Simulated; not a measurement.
# Tb4Se3N2, a composed functional: a self-consistent calculation at fixed positions

Program: an electronic-structure code (development build), plane waves with its own PAW datasets. The cell matches entry 1534608 of the Crystallography Open Database, at 1.006 times its volume per atom.

## Input

Lengths are in Å, energies in eV and positions fractional. Keys for the starting density, mixing and convergence are left out.

```yaml
crystal:
  lattice:
    - [0.0, 3.950825, 0.0]
    - [6.681032, -1.975412, 0.0]
    - [0.033065, 1.975412, -7.895447]
  atoms:
    - { symbol: Tb, position: [0.11416, 0.86915, 0.64083] }
    - { symbol: Tb, position: [0.88584, 0.13085, 0.35917] }
    - { symbol: Se, position: [0.0, 0.0, 0.0] }
    - { symbol: "N", position: [0.2887, 0.9376, 0.3602] }
    - { symbol: "N", position: [0.7113, 0.0624, 0.6398] }
    - { symbol: Se, position: [0.39381, 0.55982, 0.7722] }
    - { symbol: Se, position: [0.60619, 0.44018, 0.2278] }
    - { symbol: Tb, position: [0.29206, 0.73251, 0.14839] }
    - { symbol: Tb, position: [0.70794, 0.26749, 0.85161] }
kpoints:
  mp_grid: { grid: [5, 3, 3], shift: [0.5, 0.0, 0.5] }
magnetization:
  spin_polarized: false
scf:
  occupations: { method: fermi_dirac, width: 0.1341 }
  lower_state_search: "off"
hamiltonian:
  pseudopotentials: { kind: paw }
  xc:
    exchange: { pbe: { weight: 1.0, kappa: 0.873, mu: 0.1312 } }
    correlation: { pbe: { weight: 1.0, beta: 0.0762 } }
basis:
  ecutwfc: 420
```

## Result

- Free energy: -56332.9458 eV per cell, -6259.2162 eV per atom (its zero depends on the PAW datasets)
- Energy extrapolated to zero smearing: -56330.7739 eV per cell
- Valence electrons: 134
- k-points at the start of the run: 23
- Spin: not polarised

Electrons near each atom are the smooth valence density's integral over a sphere (radii in Å: Tb 1.40, Se 1.40, N 1.02). The spheres may overlap, only waves up to 11 Å⁻¹ are summed, and the values aren't ionic charges.

| Atom | Electrons |
|---|---|
| Tb 1 | 16.93 |
| Tb 2 | 16.93 |
| Se 3 | 15.12 |
| N 4 | 4.80 |
| N 5 | 4.80 |
| Se 6 | 15.05 |
| Se 7 | 15.05 |
| Tb 8 | 16.94 |
| Tb 9 | 16.94 |

Long-wave Fourier components of the smooth valence density, as its integral over the cell times exp(-iG·r), in electrons:

| h k l | d, Å | Re | Im |
|---|---|---|---|
| 0 0 1 | 7.895 | 11.8 | 0.00 |
| 0 1 0 | 6.681 | 15.3 | 0.00 |
| 0 1 1 | 5.111 | -10.8 | 0.00 |
| 0 1 -1 | 5.090 | -10.2 | 0.00 |
| 0 0 2 | 3.948 | -26.8 | 0.00 |
| 1 0 1 | 3.685 | -4.03 | 0.00 |
| 1 -1 0 | 3.685 | -4.03 | 0.00 |
| 1 0 0 | 3.683 | 4.05 | 0.00 |
| 1 -1 1 | 3.683 | 4.05 | 0.00 |
| 0 1 2 | 3.405 | 66.0 | 0.00 |
| 0 1 -2 | 3.393 | -8.06 | 0.00 |
| 0 2 0 | 3.341 | 7.89 | 0.00 |
| 0 2 1 | 3.081 | -6.19 | 0.00 |
| 1 0 2 | 3.077 | -0.20 | 0.00 |

This state isn't known to be the ground state.
